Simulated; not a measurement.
# C4O4, a composed functional: a self-consistent calculation at fixed positions

Program: an electronic-structure code (development build), plane waves with its own PAW datasets. The cell matches entry 1010305 of the Crystallography Open Database, at 1.000 times its volume per atom.

## Input

Lengths are in Å, energies in eV and positions fractional. Keys for the starting density, mixing and convergence are left out.

```yaml
crystal:
  lattice:
    - [5.63, 0.0, 0.0]
    - [0.0, 5.63, 0.0]
    - [0.0, 0.0, 5.63]
  atoms:
    - { symbol: C, position: [0.958, 0.958, 0.958] }
    - { symbol: C, position: [0.542, 0.042, 0.458] }
    - { symbol: C, position: [0.458, 0.542, 0.042] }
    - { symbol: C, position: [0.042, 0.458, 0.542] }
    - { symbol: O, position: [0.067, 0.067, 0.067] }
    - { symbol: O, position: [0.433, 0.933, 0.567] }
    - { symbol: O, position: [0.567, 0.433, 0.933] }
    - { symbol: O, position: [0.933, 0.567, 0.433] }
kpoints:
  mp_grid: { grid: [3, 3, 3], shift: [0.5, 0.5, 0.5] }
magnetization:
  spin_polarized: false
scf:
  occupations: { method: fermi_dirac }
  lower_state_search: "off"
hamiltonian:
  pseudopotentials: { kind: paw }
  xc: { exchange: { rpw86: 0.63, pbe: 0.37 }, correlation: vwn5 }
basis:
  ecutwfc: 420
```

## Result

- Free energy: -3343.6558 eV per cell, -417.9570 eV per atom (its zero depends on the PAW datasets)
- Energy extrapolated to zero smearing: -3343.6558 eV per cell
- Valence electrons: 40
- k-points at the start of the run: 4
- Spin: not polarised

Electrons near each atom are the smooth valence density's integral over a sphere (radii in Å: C 1.06, O 0.95). The spheres may overlap, only waves up to 11 Å⁻¹ are summed, and the values aren't ionic charges.

| Atom | Electrons |
|---|---|
| C 1 | 5.15 |
| C 2 | 5.15 |
| C 3 | 5.15 |
| C 4 | 5.15 |
| O 5 | 6.14 |
| O 6 | 6.14 |
| O 7 | 6.14 |
| O 8 | 6.14 |

Long-wave Fourier components of the smooth valence density, as its integral over the cell times exp(-iG·r), in electrons:

| h k l | d, Å | Re | Im |
|---|---|---|---|
| 0 1 1 | 3.981 | 0.00 | -4.44 |
| 0 1 -1 | 3.981 | 0.00 | -4.44 |
| 1 0 1 | 3.981 | 0.00 | -4.44 |
| 1 0 -1 | 3.981 | 0.00 | 4.44 |
| 1 1 0 | 3.981 | 0.00 | -4.44 |
| 1 -1 0 | 3.981 | 0.00 | -4.44 |
| 1 1 1 | 3.251 | 22.3 | 0.92 |
| 1 1 -1 | 3.251 | 22.3 | -0.92 |
| 1 -1 1 | 3.251 | 22.3 | -0.92 |
| 1 -1 -1 | 3.251 | 22.3 | 0.92 |
| 0 0 2 | 2.815 | 17.9 | 0.00 |
| 0 2 0 | 2.815 | 17.9 | 0.00 |
| 2 0 0 | 2.815 | 17.9 | 0.00 |
| 0 1 2 | 2.518 | 0.00 | -6.77 |

This state isn't known to be the ground state.
